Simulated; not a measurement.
# Pb2Ti2O6, r2SCAN: a self-consistent calculation at fixed positions

Program: an electronic-structure code (development build), plane waves with its own PAW datasets. The cell matches entry 2107532 of the Crystallography Open Database, at 0.990 times its volume per atom.

## Input

Lengths are in Å, energies in eV and positions fractional. Keys for the starting density, mixing and convergence are left out.

```yaml
crystal:
  lattice:
    - [3.95387587, 3.95387587, 0.0]
    - [0.0, 3.95387587, 3.95387587]
    - [3.95387587, 0.0, 3.95387587]
  atoms:
    - { symbol: Pb, position: [0.0, 0.0, 0.0] }
    - { symbol: Pb, position: [0.5, 0.5, 0.5] }
    - { symbol: Ti, position: [0.25, 0.25, 0.25] }
    - { symbol: Ti, position: [0.75, 0.75, 0.75] }
    - { symbol: O, position: [0.0, 0.5, 0.0] }
    - { symbol: O, position: [0.5, 0.0, 0.5] }
    - { symbol: O, position: [0.0, 0.0, 0.5] }
    - { symbol: O, position: [0.5, 0.5, 0.0] }
    - { symbol: O, position: [0.0, 0.5, 0.5] }
    - { symbol: O, position: [0.5, 0.0, 0.0] }
kpoints:
  mp_grid: { grid: [4, 4, 4], shift: [0.0, 0.0, 0.0] }
magnetization:
  spin_polarized: false
scf:
  occupations: { method: fermi_dirac }
hamiltonian:
  pseudopotentials: { kind: paw }
  xc: r2scan
basis:
  ecutwfc: 500
```

## Result

- Free energy: -32271.5071 eV per cell, -3227.1507 eV per atom (its zero depends on the PAW datasets)
- Energy extrapolated to zero smearing: -32271.5071 eV per cell
- Valence electrons: 88
- k-points at the start of the run: 8
- Spin: not polarised

Electrons near each atom are the smooth valence density's integral over a sphere (radii in Å: Pb 1.40, Ti 1.40, O 0.95). The spheres may overlap, only waves up to 11 Å⁻¹ are summed, and the values aren't ionic charges.

| Atom | Electrons |
|---|---|
| Pb 1 | 11.76 |
| Pb 2 | 11.76 |
| Ti 3 | 11.78 |
| Ti 4 | 11.78 |
| O 5 | 5.73 |
| O 6 | 5.73 |
| O 7 | 5.73 |
| O 8 | 5.73 |
| O 9 | 5.73 |
| O 10 | 5.73 |

Long-wave Fourier components of the smooth valence density, as its integral over the cell times exp(-iG·r), in electrons:

| h k l | d, Å | Re | Im |
|---|---|---|---|
| 1 1 0 | 3.954 | -8.70 | 0.00 |
| 0 1 1 | 3.954 | -8.70 | 0.00 |
| 1 0 1 | 3.954 | -8.70 | 0.00 |
| 0 1 -1 | 2.796 | 18.6 | 0.00 |
| 1 0 -1 | 2.796 | 18.6 | 0.00 |
| 1 2 1 | 2.796 | 18.6 | 0.00 |
| 1 -1 0 | 2.796 | 18.6 | 0.00 |
| 2 1 1 | 2.796 | 18.6 | 0.00 |
| 1 1 2 | 2.796 | 18.6 | 0.00 |
| 0 2 0 | 2.283 | 21.2 | 0.00 |
| 2 0 0 | 2.283 | 21.2 | 0.00 |
| 0 0 2 | 2.283 | 21.2 | 0.00 |
| 2 2 2 | 2.283 | 21.2 | 0.00 |
| 2 2 0 | 1.977 | 35.8 | 0.00 |

This state isn't known to be the ground state.
